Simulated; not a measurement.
# Ge4La4, a composed functional: a self-consistent calculation at fixed positions

Program: an electronic-structure code (development build), plane waves with its own PAW datasets. The cell is strained, with displaced atoms. It was generated, and needn't be a real material.

## Input

Lengths are in Å, energies in eV and positions fractional. Keys for the starting density, mixing and convergence are left out.

```yaml
crystal:
  lattice:
    - [4.355126, -0.014827, 0.035537]
    - [2.199948, -6.722587, -0.183959]
    - [-0.052577, -0.197683, -6.632683]
  atoms:
    - { symbol: Ge, position: [0.393, 0.205695, 0.443848] }
    - { symbol: Ge, position: [0.601141, 0.824392, 0.939597] }
    - { symbol: Ge, position: [0.587257, 0.828069, 0.554226] }
    - { symbol: Ge, position: [0.404609, 0.202317, 0.06876] }
    - { symbol: La, position: [0.996481, 0.894674, 0.244826] }
    - { symbol: La, position: [0.966726, 0.096426, 0.748749] }
    - { symbol: La, position: [0.212253, 0.562168, 0.744918] }
    - { symbol: La, position: [0.784434, 0.487296, 0.247215] }
kpoints:
  mp_grid: { grid: [4, 3, 3], shift: [0.5, 0.5, 0.5] }
magnetization:
  spin_polarized: false
scf:
  occupations: { method: fermi_dirac, width: 0.1187 }
  lower_state_search: "off"
hamiltonian:
  pseudopotentials: { kind: paw }
  xc:
    exchange: { pbe: { weight: 1.0, kappa: 0.819, mu: 0.2167 } }
    correlation: pbesol
basis:
  ecutwfc: 420
```

## Result

- Free energy: -42238.3884 eV per cell, -5279.7985 eV per atom (its zero depends on the PAW datasets)
- Energy extrapolated to zero smearing: -42238.2725 eV per cell
- Valence electrons: 100
- k-points at the start of the run: 18
- Spin: not polarised

Electrons near each atom are the smooth valence density's integral over a sphere (radii in Å: Ge 1.40, La 1.40). The spheres may overlap, only waves up to 11 Å⁻¹ are summed, and the values aren't ionic charges.

| Atom | Electrons |
|---|---|
| Ge 1 | 13.17 |
| Ge 2 | 13.23 |
| Ge 3 | 13.23 |
| Ge 4 | 13.12 |
| La 5 | 8.41 |
| La 6 | 8.39 |
| La 7 | 8.31 |
| La 8 | 8.34 |

Long-wave Fourier components of the smooth valence density, as its integral over the cell times exp(-iG·r), in electrons:

| h k l | d, Å | Re | Im |
|---|---|---|---|
| 0 1 0 | 6.706 | 16.5 | 1.22 |
| 0 0 1 | 6.623 | -0.46 | -0.77 |
| 0 1 1 | 4.860 | -11.0 | 2.49 |
| 0 1 -1 | 4.577 | 11.0 | -1.51 |
| 1 1 0 | 4.151 | -27.3 | 4.31 |
| 1 0 0 | 4.133 | -21.8 | 0.69 |
| 1 0 -1 | 3.561 | 0.28 | 1.32 |
| 1 1 1 | 3.522 | 3.89 | 2.87 |
| 1 1 -1 | 3.513 | -3.06 | -1.43 |
| 1 0 1 | 3.454 | 0.55 | 1.98 |
| 0 2 0 | 3.353 | -18.4 | 3.22 |
| 0 0 2 | 3.312 | 11.4 | -1.41 |
| 1 2 0 | 3.131 | 8.80 | -0.06 |
| 1 -1 0 | 3.108 | 11.7 | 1.06 |

This state isn't known to be the ground state.
